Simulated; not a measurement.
# TeAg2V3Se5, PBE +U: a self-consistent calculation at fixed positions

Program: an electronic-structure code (development build), plane waves with its own PAW datasets. The cell is a crystal's, with a point defect. It was generated, and needn't be a real material.

## Input

Lengths are in Å, energies in eV and positions fractional. Keys for the starting density, mixing and convergence are left out.

```yaml
crystal:
  lattice:
    - [2.836917, 4.854293, -0.065332]
    - [-3.018722, 4.959259, -0.042164]
    - [-0.033592, -0.089985, 8.206572]
  atoms:
    - { symbol: Te, position: [0.968931, 0.047764, 0.007243], spin: 0.0 }
    - { symbol: Ag, position: [0.270299, 0.39174, 0.990361], spin: 0.0 }
    - { symbol: Ag, position: [0.644411, 0.65295, 0.001025], spin: 0.0 }
    - { symbol: V, position: [0.353265, 0.683582, 0.492852], spin: 2.0 }
    - { symbol: V, position: [0.648024, 0.022811, 0.511076], spin: 2.0 }
    - { symbol: V, position: [0.963333, 0.373266, 0.526007], spin: 2.0 }
    - { symbol: Se, position: [0.643293, 0.641626, 0.289974], spin: 0.0 }
    - { symbol: Se, position: [0.67618, 0.688552, 0.684047], spin: 0.0 }
    - { symbol: Se, position: [0.380252, 0.344063, 0.324692], spin: 0.0 }
    - { symbol: Se, position: [0.280068, 0.339064, 0.68006], spin: 0.0 }
    - { symbol: Se, position: [0.962723, 0.000999, 0.679151], spin: 0.0 }
kpoints:
  mp_grid: { grid: [4, 4, 3], shift: [0.5, 0.0, 0.5] }
magnetization:
  spin_polarized: true
scf:
  occupations: { method: fermi_dirac, width: 0.1038 }
  lower_state_search: full
hamiltonian:
  pseudopotentials: { kind: paw }
  xc: pbe
  hubbard:
    projectors: all-electron-ortho-atomic
    sites: [{ species: V, l: d, u_eff: 4.42 }]
basis:
  ecutwfc: 420
```

## Result

- Free energy: -58232.7219 eV per cell, -5293.8838 eV per atom (its zero depends on the PAW datasets)
- Energy extrapolated to zero smearing: -58232.6508 eV per cell
- Valence electrons: 173
- k-points at the start of the run: 24
- Spin: collinear
- Total spin moment of the cell: about 2.1 μB

Electrons near each atom are the smooth valence density's integral over a sphere (radii in Å: Te 1.40, Ag 1.40, V 1.40, Se 1.40). The spheres may overlap, only waves up to 11 Å⁻¹ are summed, and the values aren't ionic charges. The spin moments are the program's own, from other spheres that don't overlap.

| Atom | Electrons | Spin moment, μB |
|---|---|---|
| Te 1 | 13.95 | 0.03 |
| Ag 2 | 17.92 | 0.00 |
| Ag 3 | 18.06 | 0.00 |
| V 4 | 12.43 | -2.05 |
| V 5 | 12.62 | 1.93 |
| V 6 | 12.73 | 1.78 |
| Se 7 | 15.32 | 0.02 |
| Se 8 | 15.52 | -0.03 |
| Se 9 | 15.25 | -0.01 |
| Se 10 | 15.50 | -0.06 |
| Se 11 | 15.35 | -0.08 |

Long-wave Fourier components of the smooth valence density, as its integral over the cell times exp(-iG·r), in electrons:

| h k l | d, Å | Re | Im |
|---|---|---|---|
| 0 0 1 | 8.205 | -15.2 | 15.6 |
| 0 1 0 | 5.109 | -26.0 | 0.14 |
| 1 0 0 | 4.947 | -15.9 | 5.04 |
| 1 1 0 | 4.904 | -11.7 | -2.96 |
| 0 1 -1 | 4.344 | -4.89 | -13.0 |
| 0 1 1 | 4.329 | -2.05 | 15.0 |
| 1 0 -1 | 4.271 | 7.17 | -23.3 |
| 1 1 -1 | 4.251 | 6.00 | -1.51 |
| 1 0 1 | 4.202 | 6.94 | 18.7 |
| 1 1 1 | 4.169 | 0.44 | -7.61 |
| 0 0 2 | 4.102 | 27.3 | -16.1 |
| 0 1 -2 | 3.205 | -1.15 | 8.55 |
| 0 1 2 | 3.192 | 2.15 | -13.8 |
| 1 0 -2 | 3.187 | -0.75 | 13.4 |

This state isn't known to be the ground state.
